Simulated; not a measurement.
# W3CoSr, PBE: a self-consistent calculation at fixed positions

Program: an electronic-structure code (development build), plane waves with its own PAW datasets. The cell is a known structure type with other elements put in, at an estimated volume. It was generated, and needn't be a real material.

## Input

Lengths are in Å, energies in eV and positions fractional. Keys for the starting density, mixing and convergence are left out.

```yaml
crystal:
  lattice:
    - [0.0, 4.364365, 0.0]
    - [4.364365, 0.0, 0.0]
    - [2.182183, 2.182183, -5.008892]
  atoms:
    - { symbol: W, position: [0.75, 0.25, 0.5] }
    - { symbol: W, position: [0.25, 0.75, 0.5] }
    - { symbol: W, position: [0.429, 0.429, 0.142] }
    - { symbol: Co, position: [0.659, 0.659, 0.682] }
    - { symbol: Sr, position: [0.0, 0.0, 0.0] }
kpoints:
  mp_grid: { grid: [5, 5, 4], shift: [0.5, 0.5, 0.5] }
magnetization:
  spin_polarized: false
scf:
  occupations: { method: fermi_dirac }
  lower_state_search: "off"
hamiltonian:
  pseudopotentials: { kind: paw }
  xc: pbe
basis:
  ecutwfc: 420
```

## Result

- Free energy: -39821.2583 eV per cell, -7964.2517 eV per atom (its zero depends on the PAW datasets)
- Energy extrapolated to zero smearing: -39821.2029 eV per cell
- Valence electrons: 69
- k-points at the start of the run: 30
- Spin: not polarised

Electrons near each atom are the smooth valence density's integral over a sphere (radii in Å: W 1.40, Co 1.39, Sr 1.40). The spheres may overlap, only waves up to 11 Å⁻¹ are summed, and the values aren't ionic charges.

| Atom | Electrons |
|---|---|
| W 1 | 12.42 |
| W 2 | 12.42 |
| W 3 | 12.47 |
| Co 4 | 17.66 |
| Sr 5 | 8.22 |

Long-wave Fourier components of the smooth valence density, as its integral over the cell times exp(-iG·r), in electrons:

| h k l | d, Å | Re | Im |
|---|---|---|---|
| 0 0 1 | 5.009 | -13.9 | 5.18 |
| 0 1 0 | 4.001 | -10.1 | 7.86 |
| 0 1 1 | 4.001 | -10.1 | -7.86 |
| 1 0 0 | 4.001 | -10.1 | 7.86 |
| 1 0 1 | 4.001 | -10.1 | -7.86 |
| 1 -1 0 | 3.086 | 10.1 | 0.00 |
| 1 1 1 | 3.086 | 10.1 | 0.00 |
| 0 1 2 | 2.652 | 14.3 | 4.40 |
| 0 1 -1 | 2.652 | 14.3 | -4.40 |
| 1 0 2 | 2.652 | 14.3 | 4.40 |
| 1 0 -1 | 2.652 | 14.3 | -4.40 |
| 1 1 0 | 2.627 | 15.2 | -5.89 |
| 1 -1 1 | 2.627 | 15.2 | 5.88 |
| 1 -1 -1 | 2.627 | 15.2 | -5.88 |

This state isn't known to be the ground state.
